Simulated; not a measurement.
# LaGa3, PBE: a self-consistent calculation at fixed positions

Program: an electronic-structure code (development build), plane waves with its own PAW datasets. The cell is a known structure type with other elements put in, then strained and with its atoms displaced. It was generated, and needn't be a real material.

## Input

Lengths are in Å, energies in eV and positions fractional. Keys for the starting density, mixing and convergence are left out.

```yaml
crystal:
  lattice:
    - [4.335994, 0.00239, 0.009689]
    - [0.00239, 4.311412, -0.00094]
    - [0.009689, -0.00094, 4.275957]
  atoms:
    - { symbol: La, position: [0.990981, 0.018935, 0.997538] }
    - { symbol: Ga, position: [0.006329, 0.498746, 0.495294] }
    - { symbol: Ga, position: [0.513522, 0.017024, 0.48967] }
    - { symbol: Ga, position: [0.507086, 0.490544, 0.008539] }
kpoints:
  mp_grid: { grid: [4, 4, 4], shift: [0.0, 0.5, 0.0] }
magnetization:
  spin_polarized: false
scf:
  occupations: { method: cold, width: 0.1273 }
  lower_state_search: "off"
hamiltonian:
  pseudopotentials: { kind: paw }
  xc: pbe
basis:
  ecutwfc: 420
```

## Result

- Free energy: -17600.7573 eV per cell, -4400.1893 eV per atom (its zero depends on the PAW datasets)
- Energy extrapolated to zero smearing: -17600.7579 eV per cell
- Valence electrons: 50
- k-points at the start of the run: 32
- Spin: not polarised

Electrons near each atom are the smooth valence density's integral over a sphere (radii in Å: La 1.40, Ga 1.40). The spheres may overlap, only waves up to 11 Å⁻¹ are summed, and the values aren't ionic charges.

| Atom | Electrons |
|---|---|
| La 1 | 8.46 |
| Ga 2 | 12.01 |
| Ga 3 | 12.00 |
| Ga 4 | 12.02 |

Long-wave Fourier components of the smooth valence density, as its integral over the cell times exp(-iG·r), in electrons:

| h k l | d, Å | Re | Im |
|---|---|---|---|
| 1 0 0 | 4.336 | -4.06 | 1.34 |
| 0 1 0 | 4.311 | -4.21 | -2.64 |
| 0 0 1 | 4.276 | -4.12 | -1.47 |
| 1 1 0 | 3.059 | -4.91 | 1.92 |
| 1 -1 0 | 3.056 | -5.18 | 0.01 |
| 1 0 1 | 3.051 | -5.07 | 1.10 |
| 1 0 -1 | 3.038 | -5.20 | -0.64 |
| 0 1 -1 | 3.037 | -4.93 | -0.21 |
| 0 1 1 | 3.035 | -5.11 | 0.24 |
| 1 1 1 | 2.491 | 26.9 | -1.48 |
| 1 -1 1 | 2.490 | 26.8 | -0.23 |
| 1 1 -1 | 2.485 | 26.6 | -2.20 |
| 1 -1 -1 | 2.482 | 26.8 | -0.98 |
| 2 0 0 | 2.168 | 23.7 | -2.28 |

This state isn't known to be the ground state.
